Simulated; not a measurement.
# Yb2Os4Si4, r2SCAN: a self-consistent calculation at fixed positions

Program: an electronic-structure code (development build), plane waves with its own PAW datasets. The cell is a crystal's, with a point defect. It was generated, and needn't be a real material.

## Input

Lengths are in Å, energies in eV and positions fractional. Keys for the starting density, mixing and convergence are left out.

```yaml
crystal:
  lattice:
    - [-1.963788, 1.986448, 4.669791]
    - [3.984463, 0.005379, 0.022043]
    - [1.974546, 6.045811, -4.702193]
  atoms:
    - { symbol: Yb, position: [0.015841, 0.034521, 0.986827] }
    - { symbol: Yb, position: [0.486806, 0.912289, 0.475102] }
    - { symbol: Os, position: [0.104277, 0.299504, 0.612203] }
    - { symbol: Si, position: [0.58735, 0.249768, 0.129529] }
    - { symbol: Os, position: [0.359792, 0.749877, 0.866776] }
    - { symbol: Os, position: [0.893098, 0.71546, 0.384627] }
    - { symbol: Si, position: [0.010478, 0.275969, 0.328455] }
    - { symbol: Os, position: [0.555564, 0.417524, 0.810209] }
    - { symbol: Si, position: [0.464667, 0.641939, 0.201663] }
    - { symbol: Si, position: [0.923362, 0.6039, 0.675437] }
kpoints:
  mp_grid: { grid: [4, 5, 3], shift: [0.0, 0.0, 0.5] }
magnetization:
  spin_polarized: false
scf:
  occupations: { method: fermi_dirac }
  lower_state_search: standard
hamiltonian:
  pseudopotentials: { kind: paw }
  xc: r2scan
basis:
  ecutwfc: 500
```

## Result

- Free energy: -75755.2976 eV per cell, -7575.5298 eV per atom (its zero depends on the PAW datasets)
- Energy extrapolated to zero smearing: -75755.1597 eV per cell
- Valence electrons: 128
- k-points at the start of the run: 31
- Spin: not polarised

Electrons near each atom are the smooth valence density's integral over a sphere (radii in Å: Yb 1.40, Os 1.40, Si 1.40). The spheres may overlap, only waves up to 11 Å⁻¹ are summed, and the values aren't ionic charges.

| Atom | Electrons |
|---|---|
| Yb 1 | 22.19 |
| Yb 2 | 22.34 |
| Os 3 | 15.92 |
| Si 4 | 4.13 |
| Os 5 | 15.66 |
| Os 6 | 15.99 |
| Si 7 | 5.05 |
| Os 8 | 15.76 |
| Si 9 | 4.28 |
| Si 10 | 5.19 |

Long-wave Fourier components of the smooth valence density, as its integral over the cell times exp(-iG·r), in electrons:

| h k l | d, Å | Re | Im |
|---|---|---|---|
| 0 0 1 | 7.405 | -6.52 | 16.9 |
| 1 0 0 | 4.914 | 0.24 | -7.22 |
| 1 0 -1 | 4.689 | -1.70 | 3.59 |
| 0 0 2 | 3.703 | 26.0 | 24.5 |
| 0 1 0 | 3.682 | 15.5 | 10.5 |
| 1 0 1 | 3.681 | 22.6 | -12.2 |
| 1 -1 -1 | 3.652 | 30.9 | -8.53 |
| 0 1 1 | 3.514 | 13.5 | -18.6 |
| 1 -1 0 | 3.494 | 7.71 | 9.57 |
| 1 0 -2 | 3.409 | 15.3 | 8.07 |
| 0 1 -1 | 3.115 | -6.11 | 1.02 |
| 1 -1 -2 | 3.094 | -11.7 | 16.6 |
| 0 1 2 | 2.832 | 10.4 | 9.26 |
| 1 -1 1 | 2.825 | 16.6 | -2.03 |

This state isn't known to be the ground state.
